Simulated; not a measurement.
# KDySe2, PBE: a self-consistent calculation at fixed positions

Program: an electronic-structure code (development build), plane waves with its own PAW datasets. The cell is a known structure type with other elements put in, then strained and with its atoms displaced. It was generated, and needn't be a real material.

## Input

Lengths are in Å, energies in eV and positions fractional. Keys for the starting density, mixing and convergence are left out.

```yaml
crystal:
  lattice:
    - [4.261531, 0.002086, -0.167714]
    - [-2.128958, 3.694809, 0.09417]
    - [-2.435187, 1.252566, 7.688717]
  atoms:
    - { symbol: K, position: [0.993942, 0.97861, 0.001904] }
    - { symbol: Dy, position: [0.498222, 0.541331, 0.505912] }
    - { symbol: Se, position: [0.221941, 0.824266, 0.722286] }
    - { symbol: Se, position: [0.817477, 0.275571, 0.283386] }
kpoints:
  mp_grid: { grid: [5, 5, 3], shift: [0.0, 0.0, 0.5] }
magnetization:
  spin_polarized: false
scf:
  occupations: { method: fermi_dirac }
  lower_state_search: "off"
hamiltonian:
  pseudopotentials: { kind: paw }
  xc: pbe
basis:
  ecutwfc: 420
```

## Result

- Free energy: -23083.9177 eV per cell, -5770.9794 eV per atom (its zero depends on the PAW datasets)
- Energy extrapolated to zero smearing: -23083.5257 eV per cell
- Valence electrons: 61
- k-points at the start of the run: 38
- Spin: not polarised

Electrons near each atom are the smooth valence density's integral over a sphere (radii in Å: K 1.40, Dy 1.40, Se 1.40). The spheres may overlap, only waves up to 11 Å⁻¹ are summed, and the values aren't ionic charges.

| Atom | Electrons |
|---|---|
| K 1 | 7.88 |
| Dy 2 | 17.79 |
| Se 3 | 15.06 |
| Se 4 | 15.06 |

Long-wave Fourier components of the smooth valence density, as the integral over the cell of the density times exp(-iG·r), in electrons:

| h k l | d, Å | Re | Im |
|---|---|---|---|
| 0 0 1 | 7.583 | -16.0 | 0.68 |
| 0 0 2 | 3.792 | -2.66 | -0.40 |
| 1 -1 -1 | 3.678 | -14.0 | -6.15 |
| 0 1 0 | 3.645 | -4.33 | 3.28 |
| 1 0 0 | 3.603 | -1.08 | -0.84 |
| 1 0 -1 | 3.578 | -4.14 | 3.54 |
| 0 1 1 | 3.521 | -3.67 | 4.46 |
| 1 -1 0 | 3.433 | -2.05 | -0.88 |
| 1 -1 -2 | 3.198 | 39.9 | 9.18 |
| 0 1 -1 | 3.091 | 37.8 | -8.21 |
| 1 0 1 | 3.005 | 36.7 | -2.92 |
| 1 0 -2 | 2.962 | -5.68 | -0.93 |
| 0 1 2 | 2.877 | -2.17 | 2.88 |
| 1 -1 1 | 2.768 | 5.29 | -1.15 |

This state isn't known to be the ground state. Spin polarisation was switched off, and a magnetic state may lie much lower.
